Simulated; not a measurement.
# SnCsAu, r2SCAN: a self-consistent calculation at fixed positions

Program: an electronic-structure code (development build), plane waves with its own PAW datasets. The cell is a known structure type with other elements put in, at an estimated volume, with no exact symmetry. It was generated, and needn't be a real material.

## Input

Lengths are in Å, energies in eV and positions fractional. Keys for the starting density, mixing and convergence are left out.

```yaml
crystal:
  lattice:
    - [-0.06208564, 3.67032455, 3.67034139]
    - [3.50300358, 0.05282272, 3.55543304]
    - [3.54850888, 3.6009205, 0.00731841]
  atoms:
    - { symbol: Sn, position: [0.986415, 0.012739, 0.008831] }
    - { symbol: Cs, position: [0.49054, 0.495813, 0.52288] }
    - { symbol: Au, position: [0.254848, 0.258705, 0.260144] }
kpoints:
  mp_grid: { grid: [4, 5, 4], shift: [0.0, 0.5, 0.0] }
magnetization:
  spin_polarized: false
scf:
  occupations: { method: fermi_dirac }
  lower_state_search: "off"
hamiltonian:
  pseudopotentials: { kind: paw }
  xc: r2scan
basis:
  ecutwfc: 500
```

## Result

- Free energy: -24886.9045 eV per cell, -8295.6348 eV per atom (its zero depends on the PAW datasets)
- Energy extrapolated to zero smearing: -24886.8463 eV per cell
- Valence electrons: 42
- k-points at the start of the run: 42
- Spin: not polarised

Electrons near each atom are the smooth valence density's integral over a sphere (radii in Å: Sn 1.40, Cs 1.40, Au 1.40). The spheres may overlap, only waves up to 11 Å⁻¹ are summed, and the values aren't ionic charges.

| Atom | Electrons |
|---|---|
| Sn 1 | 12.12 |
| Cs 2 | 6.79 |
| Au 3 | 17.86 |

Long-wave Fourier components of the smooth valence density, as its integral over the cell times exp(-iG·r), in electrons:

| h k l | d, Å | Re | Im |
|---|---|---|---|
| 1 0 0 | 4.241 | 4.83 | -14.3 |
| 1 1 1 | 4.144 | 7.50 | 14.3 |
| 0 0 1 | 4.135 | 4.42 | -14.5 |
| 0 1 0 | 4.065 | 4.48 | -15.4 |
| 1 0 1 | 3.608 | -0.04 | 1.20 |
| 1 1 0 | 3.607 | -0.06 | 1.54 |
| 0 1 1 | 3.556 | -0.14 | -0.13 |
| 2 1 1 | 2.595 | 19.1 | -1.55 |
| 1 0 -1 | 2.571 | 18.9 | 1.72 |
| 1 -1 0 | 2.537 | 18.6 | 1.44 |
| 1 1 2 | 2.527 | 18.4 | -3.19 |
| 0 1 -1 | 2.509 | 18.4 | 0.23 |
| 1 2 1 | 2.495 | 18.1 | -2.90 |
| 2 1 0 | 2.212 | 5.71 | 8.55 |

This state isn't known to be the ground state.
